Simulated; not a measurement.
# CH4, PBE: a self-consistent calculation at fixed positions

Program: an electronic-structure code (development build), plane waves with its own PAW datasets. The system is an isolated atom, molecule or cluster in a periodic box.

## Input

Lengths are in Å, energies in eV and positions fractional. Keys for the starting density, mixing and convergence are left out.

```yaml
crystal:
  lattice:
    - [12.194503, 0.0, 0.0]
    - [0.0, 12.238136, 0.0]
    - [0.0, 0.0, 12.374635]
  atoms:
    - { symbol: C, position: [0.489627422, 0.520411652, 0.493946395] }
    - { symbol: H, position: [0.436857688, 0.551361183, 0.430498568] }
    - { symbol: H, position: [0.448591792, 0.532455929, 0.569501432] }
    - { symbol: H, position: [0.563142312, 0.564699851, 0.494612294] }
    - { symbol: H, position: [0.50626639, 0.435300149, 0.482490357] }
kpoints:
  mp_grid: { grid: [1, 1, 1], shift: [0.0, 0.0, 0.0] }
magnetization:
  spin_polarized: true
scf:
  occupations: { method: fermi_dirac }
hamiltonian:
  pseudopotentials: { kind: paw }
  xc: pbe
total_charge: 1
basis:
  ecutwfc: 420
```

## Result

- Free energy: -303.3461 eV per cell, -60.6692 eV per atom (its zero depends on the PAW datasets)
- Energy extrapolated to zero smearing: -303.2826 eV per cell
- Valence electrons: 7
- k-points at the start of the run: 1
- Spin: collinear
- Total spin moment of the cell: about 1.0 μB

Electrons near each atom are the smooth valence density's integral over a sphere (radii in Å: C 1.06, H 0.66). The spheres may overlap, only waves up to 11 Å⁻¹ are summed, and the values aren't ionic charges. The spin moments are the program's own, from other spheres that don't overlap.

| Atom | Electrons | Spin moment, μB |
|---|---|---|
| C 1 | 4.48 | 0.12 |
| H 2 | 0.76 | 0.09 |
| H 3 | 0.78 | 0.09 |
| H 4 | 0.86 | 0.04 |
| H 5 | 0.82 | 0.05 |

Long-wave Fourier components of the smooth valence density, as its integral over the cell times exp(-iG·r), in electrons:

| h k l | d, Å | Re | Im |
|---|---|---|---|
| 0 0 1 | 12.375 | -6.70 | -0.25 |
| 0 1 0 | 12.238 | -6.62 | 0.87 |
| 1 0 0 | 12.194 | -6.66 | -0.43 |
| 0 1 1 | 8.701 | 6.37 | -0.59 |
| 0 1 -1 | 8.701 | 6.29 | -1.05 |
| 1 0 1 | 8.686 | 6.36 | 0.62 |
| 1 0 -1 | 8.686 | 6.38 | 0.15 |
| 1 1 0 | 8.638 | 6.36 | -0.38 |
| 1 -1 0 | 8.638 | 6.23 | 1.23 |
| 1 1 1 | 7.083 | -6.11 | 0.15 |
| 1 1 -1 | 7.083 | -6.05 | 0.61 |
| 1 -1 1 | 7.083 | -5.93 | -1.34 |
| 1 -1 -1 | 7.083 | -6.02 | -0.93 |
| 0 0 2 | 6.187 | 5.87 | 0.47 |

This state isn't known to be the ground state.
